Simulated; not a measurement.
# TlHgN2O6, r2SCAN: a self-consistent calculation at fixed positions

Program: an electronic-structure code (development build), plane waves with its own PAW datasets. The cell is a crystal's, with a point defect. It was generated, and needn't be a real material.

## Input

Lengths are in Å, energies in eV and positions fractional. Keys for the starting density, mixing and convergence are left out.

```yaml
crystal:
  lattice:
    - [5.310099, -0.018201, -0.014096]
    - [-0.018201, 5.309706, 0.046241]
    - [-0.014096, 0.046241, 5.309891]
  atoms:
    - { symbol: Tl, position: [0.984698, 0.99898, 0.992645] }
    - { symbol: Hg, position: [0.498143, 0.505317, 0.497823] }
    - { symbol: "N", position: [0.001858, 0.495523, 0.492645] }
    - { symbol: "N", position: [0.495985, 0.998693, 0.498646] }
    - { symbol: O, position: [0.012421, 0.241136, 0.498863] }
    - { symbol: O, position: [0.016269, 0.75563, 0.506311] }
    - { symbol: O, position: [0.489111, 0.995583, 0.23873] }
    - { symbol: O, position: [0.492916, 0.999818, 0.765661] }
    - { symbol: O, position: [0.241807, 0.498032, 0.001911] }
    - { symbol: O, position: [0.760171, 0.495785, 0.996654] }
kpoints:
  mp_grid: { grid: [4, 4, 4], shift: [0.0, 0.0, 0.5] }
magnetization:
  spin_polarized: false
scf:
  occupations: { method: cold, width: 0.0944 }
  lower_state_search: "off"
hamiltonian:
  pseudopotentials: { kind: paw }
  xc: r2scan
basis:
  ecutwfc: 500
```

## Result

- Free energy: -29440.5029 eV per cell, -2944.0503 eV per atom (its zero depends on the PAW datasets)
- Energy extrapolated to zero smearing: -29440.4973 eV per cell
- Valence electrons: 79
- k-points at the start of the run: 32
- Spin: not polarised

Electrons near each atom are the smooth valence density's integral over a sphere (radii in Å: Tl 1.40, Hg 1.40, N 1.02, O 0.95). The spheres may overlap, only waves up to 11 Å⁻¹ are summed, and the values aren't ionic charges.

| Atom | Electrons |
|---|---|
| Tl 1 | 11.04 |
| Hg 2 | 18.33 |
| N 3 | 5.16 |
| N 4 | 5.07 |
| O 5 | 5.62 |
| O 6 | 5.57 |
| O 7 | 5.55 |
| O 8 | 5.50 |
| O 9 | 5.22 |
| O 10 | 5.23 |

Long-wave Fourier components of the smooth valence density, as its integral over the cell times exp(-iG·r), in electrons:

| h k l | d, Å | Re | Im |
|---|---|---|---|
| 1 0 0 | 5.310 | -6.12 | -0.92 |
| 0 0 1 | 5.309 | -13.6 | 0.23 |
| 0 1 0 | 5.309 | -6.51 | 0.50 |
| 0 1 1 | 3.787 | 13.3 | 0.15 |
| 1 -1 0 | 3.767 | 5.85 | 1.01 |
| 1 0 -1 | 3.764 | 13.4 | 1.29 |
| 1 0 1 | 3.745 | 12.8 | 2.47 |
| 1 1 0 | 3.742 | 6.21 | -0.40 |
| 0 1 -1 | 3.722 | 13.4 | -1.25 |
| 1 -1 -1 | 3.096 | -1.38 | -0.28 |
| 1 1 1 | 3.071 | -1.47 | 1.53 |
| 1 -1 1 | 3.049 | -0.72 | 0.36 |
| 1 1 -1 | 3.046 | -0.84 | 0.82 |
| 2 0 0 | 2.655 | 29.8 | 1.11 |

This state isn't known to be the ground state.
